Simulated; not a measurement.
# Ni2Se2, PBEsol +U: a self-consistent calculation at fixed positions

Program: an electronic-structure code (development build), plane waves with its own PAW datasets. The cell is a known structure type with other elements put in, at an estimated volume. It was generated, and needn't be a real material.

## Input

Lengths are in Å, energies in eV and positions fractional. Keys for the starting density, mixing and convergence are left out.

```yaml
crystal:
  lattice:
    - [2.58135389, 2.58135389, 0.0]
    - [-2.58135389, 2.58135389, 0.0]
    - [0.0, 0.0, 5.16270778]
  atoms:
    - { symbol: Ni, position: [0.0, 0.0, 0.0], spin: 2.0 }
    - { symbol: Ni, position: [0.5, 0.5, 0.5], spin: 2.0 }
    - { symbol: Se, position: [0.0, 0.0, 0.5] }
    - { symbol: Se, position: [0.5, 0.5, 0.0] }
kpoints:
  mp_grid: { grid: [5, 5, 4], shift: [0.0, 0.0, 0.0] }
magnetization:
  spin_polarized: true
scf:
  occupations: { method: gaussian, width: 0.0108 }
hamiltonian:
  pseudopotentials: { kind: paw }
  xc: pbesol
  hubbard:
    projectors: all-electron-ortho-atomic
    sites: [{ species: Ni, l: d, u_eff: 4.73 }]
basis:
  ecutwfc: 420
```

## Result

- Free energy: -22455.1262 eV per cell, -5613.7816 eV per atom (its zero depends on the PAW datasets)
- Energy extrapolated to zero smearing: -22455.1262 eV per cell
- Valence electrons: 68
- k-points at the start of the run: 51 (the crystal's symmetry wasn't imposed)
- Spin: collinear
- Total spin moment of the cell: about 1.8 μB

Electrons near each atom are the smooth valence density's integral over a sphere (radii in Å: Ni 1.38, Se 1.40). The spheres may overlap, only waves up to 11 Å⁻¹ are summed, and the values aren't ionic charges. The spin moments are the program's own, from other spheres that don't overlap.

| Atom | Electrons | Spin moment, μB |
|---|---|---|
| Ni 1 | 17.38 | 0.97 |
| Ni 2 | 17.38 | 0.97 |
| Se 3 | 15.04 | -0.05 |
| Se 4 | 15.04 | -0.05 |

Long-wave Fourier components of the smooth valence density, as the integral over the cell of the density times exp(-iG·r), in electrons:

| h k l | d, Å | Re | Im |
|---|---|---|---|
| 0 1 1 | 2.981 | 5.46 | 0.00 |
| 0 1 -1 | 2.981 | 5.46 | 0.00 |
| 1 0 1 | 2.981 | 5.46 | 0.00 |
| 1 0 -1 | 2.981 | 5.46 | 0.00 |
| 0 0 2 | 2.581 | 44.5 | 0.00 |
| 1 1 0 | 2.581 | 44.5 | 0.00 |
| 1 -1 0 | 2.581 | 44.5 | 0.00 |
| 1 1 1 | 2.309 | -0.08 | 0.00 |
| 1 1 -1 | 2.309 | -0.08 | 0.00 |
| 1 -1 1 | 2.309 | 0.07 | 0.00 |
| 1 -1 -1 | 2.309 | 0.07 | 0.00 |
| 0 2 0 | 1.825 | 33.6 | 0.00 |
| 1 1 2 | 1.825 | 33.5 | 0.00 |
| 1 1 -2 | 1.825 | 33.5 | 0.00 |

This state isn't known to be the ground state.
